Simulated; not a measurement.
# Sb3Ti2Cu, a composed functional: a self-consistent calculation at fixed positions

Program: an electronic-structure code (development build), plane waves with its own PAW datasets. The cell is strained, with displaced atoms. It was generated, and needn't be a real material.

## Input

Lengths are in Å, energies in eV and positions fractional. Keys for the starting density, mixing and convergence are left out.

```yaml
crystal:
  lattice:
    - [3.76333, 0.019215, -0.004515]
    - [0.019215, 3.866194, -0.024683]
    - [-0.009946, -0.05438, 8.562496]
  atoms:
    - { symbol: Sb, position: [0.010077, 0.506111, 0.37016] }
    - { symbol: Sb, position: [0.513189, 0.990242, 0.621598] }
    - { symbol: Ti, position: [0.984468, 0.498864, 0.737794] }
    - { symbol: Ti, position: [0.475748, 0.991805, 0.273622] }
    - { symbol: Sb, position: [0.497961, 0.51479, 0.01301] }
    - { symbol: Cu, position: [0.978246, 0.985405, 0.004424] }
kpoints:
  mp_grid: { grid: [3, 3, 1], shift: [0, 0, 0] }
magnetization:
  spin_polarized: false
scf:
  occupations: { method: fermi_dirac }
hamiltonian:
  pseudopotentials: { kind: paw }
  xc: { preset: r2scan0, exx: 0.123 }
basis:
  ecutwfc: 500
```

## Result

The hybrid ran on the mesh above. Its free energy and density were then corrected to a 5×5×2 mesh, by adding the change that an r2SCAN run showed between the two meshes.

- Free energy: -31136.3197 eV per cell, -5189.3866 eV per atom (its zero depends on the PAW datasets)
- Valence electrons: 88
- k-points at the start of the run: 5
- Spin: not polarised

Electrons near each atom are the smooth valence density's integral over a sphere (radii in Å: Sb 1.40, Ti 1.40, Cu 1.40). The spheres may overlap, only waves up to 11 Å⁻¹ are summed, and the values aren't ionic charges.

| Atom | Electrons |
|---|---|
| Sb 1 | 13.22 |
| Sb 2 | 13.20 |
| Ti 3 | 10.64 |
| Ti 4 | 10.77 |
| Sb 5 | 13.24 |
| Cu 6 | 18.58 |

Long-wave Fourier components of the smooth valence density, as its integral over the cell times exp(-iG·r), in electrons:

| h k l | d, Å | Re | Im |
|---|---|---|---|
| 0 0 1 | 8.562 | 10.1 | -2.06 |
| 0 0 2 | 4.281 | 9.74 | -1.49 |
| 0 1 0 | 3.866 | 5.38 | 3.92 |
| 1 0 0 | 3.763 | 5.28 | 1.77 |
| 0 1 -1 | 3.540 | 4.15 | 3.05 |
| 0 1 1 | 3.507 | 5.06 | 0.15 |
| 1 0 -1 | 3.448 | 9.35 | -0.15 |
| 1 0 1 | 3.442 | 3.39 | 4.02 |
| 0 1 -2 | 2.887 | 6.68 | 15.2 |
| 0 0 3 | 2.854 | 39.3 | -2.81 |
| 0 1 2 | 2.851 | 7.25 | -11.5 |
| 1 0 -2 | 2.830 | 2.86 | -12.1 |
| 1 0 2 | 2.823 | 6.40 | 16.6 |
| 1 1 0 | 2.710 | -7.52 | 1.45 |

This state isn't known to be the ground state.
